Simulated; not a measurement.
# As5Zr, LDA: a self-consistent calculation at fixed positions

Program: an electronic-structure code (development build), plane waves with its own PAW datasets. The cell is a known structure type with other elements put in, at an estimated volume. It was generated, and needn't be a real material.

## Input

Lengths are in Å, energies in eV and positions fractional. Keys for the starting density, mixing and convergence are left out.

```yaml
crystal:
  lattice:
    - [0.0, 3.935668, 3.935668]
    - [3.935668, 0.0, 3.935668]
    - [3.935668, 3.935668, 0.0]
  atoms:
    - { symbol: As, position: [0.25, 0.25, 0.25] }
    - { symbol: As, position: [0.625, 0.625, 0.625] }
    - { symbol: As, position: [0.125, 0.625, 0.625] }
    - { symbol: As, position: [0.625, 0.625, 0.125] }
    - { symbol: As, position: [0.625, 0.125, 0.625] }
    - { symbol: Zr, position: [0.0, 0.0, 0.0] }
kpoints:
  mp_grid: { grid: [4, 4, 4], shift: [0.0, 0.0, 0.0] }
magnetization:
  spin_polarized: false
scf:
  occupations: { method: fermi_dirac }
  lower_state_search: "off"
hamiltonian:
  pseudopotentials: { kind: paw }
  xc: lda
basis:
  ecutwfc: 420
```

## Result

- Free energy: -27944.9584 eV per cell, -4657.4931 eV per atom (its zero depends on the PAW datasets)
- Energy extrapolated to zero smearing: -27944.9164 eV per cell
- Valence electrons: 87
- k-points at the start of the run: 8
- Spin: not polarised

Electrons near each atom are the smooth valence density's integral over a sphere (radii in Å: As 1.40, Zr 1.40). The spheres may overlap, only waves up to 11 Å⁻¹ are summed, and the values aren't ionic charges.

| Atom | Electrons |
|---|---|
| As 1 | 13.73 |
| As 2 | 13.94 |
| As 3 | 13.94 |
| As 4 | 13.94 |
| As 5 | 13.94 |
| Zr 6 | 9.75 |

Long-wave Fourier components of the smooth valence density, as its integral over the cell times exp(-iG·r), in electrons:

| h k l | d, Å | Re | Im |
|---|---|---|---|
| 0 0 1 | 4.545 | -8.98 | 5.04 |
| 0 1 0 | 4.545 | -8.98 | 5.04 |
| 1 0 0 | 4.545 | -8.98 | 5.04 |
| 1 1 1 | 4.545 | -8.98 | -5.04 |
| 0 1 1 | 3.936 | -4.07 | 0.00 |
| 1 0 1 | 3.936 | -4.07 | 0.00 |
| 1 1 0 | 3.936 | -4.07 | 0.00 |
| 1 2 1 | 2.783 | 14.8 | 0.00 |
| 2 1 1 | 2.783 | 14.8 | 0.00 |
| 0 1 -1 | 2.783 | 14.8 | 0.00 |
| 1 0 -1 | 2.783 | 14.8 | 0.00 |
| 1 1 2 | 2.783 | 14.8 | 0.00 |
| 1 -1 0 | 2.783 | 14.8 | 0.00 |
| 0 1 2 | 2.373 | 16.1 | 20.2 |

This state isn't known to be the ground state.
